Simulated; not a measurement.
# IrW2B2, PBE: a self-consistent calculation at fixed positions

Program: an electronic-structure code (development build), plane waves with its own PAW datasets. The cell is a known structure type with other elements put in, at an estimated volume. It was generated, and needn't be a real material.

## Input

Lengths are in Å, energies in eV and positions fractional. Keys for the starting density, mixing and convergence are left out.

```yaml
crystal:
  lattice:
    - [0.0, 0.0, 3.199476]
    - [3.562526, -2.298144, 1.599738]
    - [3.562526, 2.298144, -1.599738]
  atoms:
    - { symbol: Ir, position: [0.0, 0.0, 0.0] }
    - { symbol: W, position: [0.5, 0.705, 0.705] }
    - { symbol: W, position: [0.5, 0.295, 0.295] }
    - { symbol: B, position: [0.8, 0.7, 0.3] }
    - { symbol: B, position: [0.2, 0.3, 0.7] }
kpoints:
  mp_grid: { grid: [7, 5, 5], shift: [0.5, 0.5, 0.5] }
magnetization:
  spin_polarized: false
scf:
  occupations: { method: fermi_dirac }
  lower_state_search: "off"
hamiltonian:
  pseudopotentials: { kind: paw }
  xc: pbe
basis:
  ecutwfc: 420
```

## Result

- Free energy: -33017.6734 eV per cell, -6603.5347 eV per atom (its zero depends on the PAW datasets)
- Energy extrapolated to zero smearing: -33017.6432 eV per cell
- Valence electrons: 51
- k-points at the start of the run: 54
- Spin: not polarised

Electrons near each atom are the smooth valence density's integral over a sphere (radii in Å: Ir 1.40, W 1.40, B 1.15). The spheres may overlap, only waves up to 11 Å⁻¹ are summed, and the values aren't ionic charges.

| Atom | Electrons |
|---|---|
| Ir 1 | 17.02 |
| W 2 | 12.91 |
| W 3 | 12.91 |
| B 4 | 3.51 |
| B 5 | 3.51 |

Long-wave Fourier components of the smooth valence density, as its integral over the cell times exp(-iG·r), in electrons:

| h k l | d, Å | Re | Im |
|---|---|---|---|
| 0 0 1 | 3.862 | 5.78 | 0.00 |
| 0 1 0 | 3.862 | 5.78 | 0.00 |
| 0 1 1 | 3.562 | 0.24 | 0.00 |
| 1 0 -1 | 2.919 | 11.0 | 0.00 |
| 1 1 0 | 2.919 | 11.0 | 0.00 |
| 1 0 0 | 2.626 | -3.07 | 0.00 |
| 1 1 -1 | 2.626 | -3.07 | 0.00 |
| 0 1 -1 | 2.298 | 15.9 | 0.00 |
| 1 1 1 | 2.114 | 13.9 | 0.00 |
| 1 -1 -1 | 2.114 | 13.9 | 0.00 |
| 1 0 -2 | 2.114 | 13.9 | 0.00 |
| 1 2 0 | 2.114 | 13.9 | 0.00 |
| 0 1 2 | 2.110 | 12.3 | 0.00 |
| 0 2 1 | 2.110 | 12.3 | 0.00 |

This state isn't known to be the ground state.
